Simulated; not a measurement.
# YCo3DyBrBi2O4, r2SCAN: a self-consistent calculation at fixed positions

Program: an electronic-structure code (development build), plane waves with its own PAW datasets. The cell is a stack of two films. It was generated, and needn't be a real material.

## Input

Lengths are in Å, energies in eV and positions fractional. Keys for the starting density, mixing and convergence are left out.

```yaml
crystal:
  lattice:
    - [3.695409, 0.049557, -0.068592]
    - [0.049557, 3.910302, 0.0336]
    - [-0.249469, 0.122203, 14.239103]
  atoms:
    - { symbol: "Y", position: [0.923474, 0.551392, 0.206242] }
    - { symbol: Co, position: [0.921708, 0.054286, 0.067988] }
    - { symbol: Co, position: [0.405777, 0.572219, 0.06484] }
    - { symbol: Co, position: [0.412936, 0.056698, 0.203479] }
    - { symbol: Dy, position: [0.737216, 0.623762, 0.563048] }
    - { symbol: Br, position: [0.719818, 0.662526, 0.893418] }
    - { symbol: Bi, position: [0.237765, 0.162166, 0.389352] }
    - { symbol: Bi, position: [0.2346, 0.150651, 0.736727] }
    - { symbol: O, position: [0.238295, 0.644855, 0.463865] }
    - { symbol: O, position: [0.730806, 0.134308, 0.469302] }
    - { symbol: O, position: [0.219735, 0.64201, 0.664884] }
    - { symbol: O, position: [0.713096, 0.151552, 0.659461] }
kpoints:
  mp_grid: { grid: [5, 5, 2], shift: [0.0, 0.0, 0.0] }
magnetization:
  spin_polarized: false
scf:
  occupations: { method: fermi_dirac, width: 0.0994 }
  lower_state_search: standard
hamiltonian:
  pseudopotentials: { kind: paw }
  xc: r2scan
basis:
  ecutwfc: 500
```

## Result

- Free energy: -59757.2682 eV per cell, -4979.7723 eV per atom (its zero depends on the PAW datasets)
- Energy extrapolated to zero smearing: -59756.9579 eV per cell
- Valence electrons: 143
- k-points at the start of the run: 26
- Spin: not polarised

Electrons near each atom are the smooth valence density's integral over a sphere (radii in Å: Y 1.40, Co 1.39, Dy 1.40, Br 1.40, Bi 1.40, O 0.95). The spheres may overlap, only waves up to 11 Å⁻¹ are summed, and the values aren't ionic charges.

| Atom | Electrons |
|---|---|
| Y 1 | 9.16 |
| Co 2 | 16.36 |
| Co 3 | 16.35 |
| Co 4 | 16.69 |
| Dy 5 | 17.94 |
| Br 6 | 6.05 |
| Bi 7 | 12.89 |
| Bi 8 | 12.84 |
| O 9 | 5.74 |
| O 10 | 5.76 |
| O 11 | 5.77 |
| O 12 | 5.79 |

Long-wave Fourier components of the smooth valence density, as its integral over the cell times exp(-iG·r), in electrons:

| h k l | d, Å | Re | Im |
|---|---|---|---|
| 0 0 1 | 14.230 | -4.46 | -15.3 |
| 0 0 2 | 7.115 | 8.92 | -39.4 |
| 0 0 3 | 4.743 | -6.02 | -19.9 |
| 0 1 0 | 3.909 | 5.62 | -3.66 |
| 0 1 1 | 3.787 | 0.34 | -9.45 |
| 0 1 -1 | 3.752 | 11.4 | 10.9 |
| 1 0 0 | 3.693 | -6.12 | -6.12 |
| 1 0 -1 | 3.606 | 7.95 | -9.65 |
| 0 0 4 | 3.558 | 2.42 | 0.35 |
| 1 0 1 | 3.543 | -9.94 | -0.11 |
| 0 1 2 | 3.452 | -7.70 | 21.0 |
| 0 1 -2 | 3.400 | -25.6 | 12.2 |
| 1 0 -2 | 3.328 | -7.51 | 16.7 |
| 1 0 2 | 3.230 | 14.1 | 23.3 |

This state isn't known to be the ground state.
